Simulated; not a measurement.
# BaTiF3, B3LYP: a self-consistent calculation at fixed positions

Program: an electronic-structure code (development build), plane waves with its own PAW datasets. The cell is a known structure type with other elements put in, at an estimated volume. It was generated, and needn't be a real material.

## Input

Lengths are in Å, energies in eV and positions fractional. Keys for the starting density, mixing and convergence are left out.

```yaml
crystal:
  lattice:
    - [4.11020698, 0.0, 0.0]
    - [0.0, 4.11020698, 0.0]
    - [0.0, 0.0, 4.16242758]
  atoms:
    - { symbol: Ba, position: [0.0, 0.0, 0.0] }
    - { symbol: Ti, position: [0.5, 0.5, 0.476], spin: 1.0 }
    - { symbol: F, position: [0.5, 0.5, 0.043] }
    - { symbol: F, position: [0.0, 0.5, 0.533] }
    - { symbol: F, position: [0.5, 0.0, 0.533] }
kpoints:
  mp_grid: { grid: [3, 3, 3], shift: [0, 0, 0] }
magnetization:
  spin_polarized: true
scf:
  occupations: { method: fermi_dirac }
hamiltonian:
  pseudopotentials: { kind: paw }
  xc: b3lyp
basis:
  ecutwfc: 420
```

## Result

The hybrid ran on the mesh above. Its free energy and density were then corrected to a 5×5×4 mesh, by adding the change that a BLYP run showed between the two meshes.

- Free energy: -10907.5656 eV per cell, -2181.5131 eV per atom (its zero depends on the PAW datasets)
- Valence electrons: 43
- Spin: collinear
- Total spin moment of the cell: about 2.8 μB

Electrons near each atom are the smooth valence density's integral over a sphere (radii in Å: Ba 1.40, Ti 1.40, F 0.96). The spheres may overlap, only waves up to 11 Å⁻¹ are summed, and the values aren't ionic charges. The spin moments are the program's own, from other spheres that don't overlap.

| Atom | Electrons | Spin moment, μB |
|---|---|---|
| Ba 1 | 7.43 | 0.11 |
| Ti 2 | 11.84 | 1.30 |
| F 3 | 6.84 | 0.06 |
| F 4 | 6.80 | 0.05 |
| F 5 | 6.80 | 0.06 |

Long-wave Fourier components of the smooth valence density, as its integral over the cell times exp(-iG·r), in electrons:

| h k l | d, Å | Re | Im |
|---|---|---|---|
| 0 0 1 | 4.162 | -9.75 | -0.48 |
| 0 1 0 | 4.110 | -9.84 | 0.00 |
| 1 0 0 | 4.110 | -9.90 | 0.00 |
| 0 1 1 | 2.925 | 5.30 | 2.57 |
| 0 1 -1 | 2.925 | 5.30 | -2.57 |
| 1 0 1 | 2.925 | 5.35 | 2.57 |
| 1 0 -1 | 2.925 | 5.35 | -2.57 |
| 1 1 0 | 2.906 | 5.11 | 0.00 |
| 1 -1 0 | 2.906 | 5.11 | 0.00 |
| 1 1 1 | 2.383 | 9.74 | -4.17 |
| 1 1 -1 | 2.383 | 9.74 | 4.17 |
| 1 -1 1 | 2.383 | 9.74 | -4.17 |
| 1 -1 -1 | 2.383 | 9.74 | 4.17 |
| 0 0 2 | 2.081 | 17.5 | -4.00 |

This state isn't known to be the ground state. A hybrid can settle in a wrong state on a partly filled d or f shell, so these values are doubtful.
